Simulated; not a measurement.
# CNAsSH4, r2SCAN: a self-consistent calculation at fixed positions

Program: an electronic-structure code (development build), plane waves with its own PAW datasets. The system is an isolated atom, molecule or cluster in a periodic box.

## Input

Lengths are in Å, energies in eV and positions fractional. Keys for the starting density, mixing and convergence are left out.

```yaml
crystal:
  lattice:
    - [11.605623, 0.0, 0.0]
    - [0.0, 12.961514, 0.0]
    - [0.0, 0.0, 12.344487]
  atoms:
    - { symbol: C, position: [0.571859366, 0.369345053, 0.43303854], spin: 1.0 }
    - { symbol: "N", position: [0.598174092, 0.480165615, 0.434019534], spin: 1.0 }
    - { symbol: As, position: [0.461218135, 0.551686811, 0.428303642] }
    - { symbol: S, position: [0.401825908, 0.515747393, 0.596951762] }
    - { symbol: H, position: [0.524636249, 0.345879889, 0.361776384] }
    - { symbol: H, position: [0.519775994, 0.352571612, 0.498203216] }
    - { symbol: H, position: [0.517200799, 0.654120111, 0.452224126] }
    - { symbol: H, position: [0.511269211, 0.488657415, 0.638223616] }
kpoints:
  mp_grid: { grid: [1, 1, 1], shift: [0.0, 0.0, 0.0] }
magnetization:
  spin_polarized: true
scf:
  occupations: { method: fermi_dirac }
hamiltonian:
  pseudopotentials: { kind: paw }
  xc: r2scan
basis:
  ecutwfc: 500
```

## Result

- Free energy: -6466.6791 eV per cell, -808.3349 eV per atom (its zero depends on the PAW datasets)
- Energy extrapolated to zero smearing: -6466.6790 eV per cell
- Valence electrons: 34
- k-points at the start of the run: 1
- Spin: collinear
- Total spin moment of the cell: about 2.0 μB

Electrons near each atom are the smooth valence density's integral over a sphere (radii in Å: C 1.06, N 1.02, As 1.40, S 1.32, H 0.66). The spheres may overlap, only waves up to 11 Å⁻¹ are summed, and the values aren't ionic charges. The spin moments are the program's own, from other spheres that don't overlap.

| Atom | Electrons | Spin moment, μB |
|---|---|---|
| C 1 | 4.39 | 0.14 |
| N 2 | 4.90 | 0.49 |
| As 3 | 14.56 | 0.01 |
| S 4 | 5.44 | 0.02 |
| H 5 | 0.88 | 0.03 |
| H 6 | 0.95 | 0.02 |
| H 7 | 0.72 | 0.01 |
| H 8 | 0.69 | 0.00 |

Long-wave Fourier components of the smooth valence density, as its integral over the cell times exp(-iG·r), in electrons:

| h k l | d, Å | Re | Im |
|---|---|---|---|
| 0 1 0 | 12.961 | -29.7 | 0.94 |
| 0 0 1 | 12.345 | -29.0 | -6.88 |
| 1 0 0 | 11.606 | -29.8 | -1.80 |
| 0 1 1 | 8.939 | 25.2 | 4.68 |
| 0 1 -1 | 8.939 | 25.3 | -6.45 |
| 1 1 0 | 8.646 | 29.1 | 1.10 |
| 1 -1 0 | 8.646 | 22.9 | 3.32 |
| 1 0 1 | 8.456 | 27.8 | 7.80 |
| 1 0 -1 | 8.456 | 23.2 | -5.40 |
| 1 1 1 | 7.082 | -26.9 | -6.87 |
| 1 1 -1 | 7.082 | -22.7 | 5.81 |
| 1 -1 1 | 7.082 | -21.4 | -7.03 |
| 1 -1 -1 | 7.082 | -17.7 | 1.78 |
| 0 2 0 | 6.481 | 19.8 | -3.55 |

This state isn't known to be the ground state.
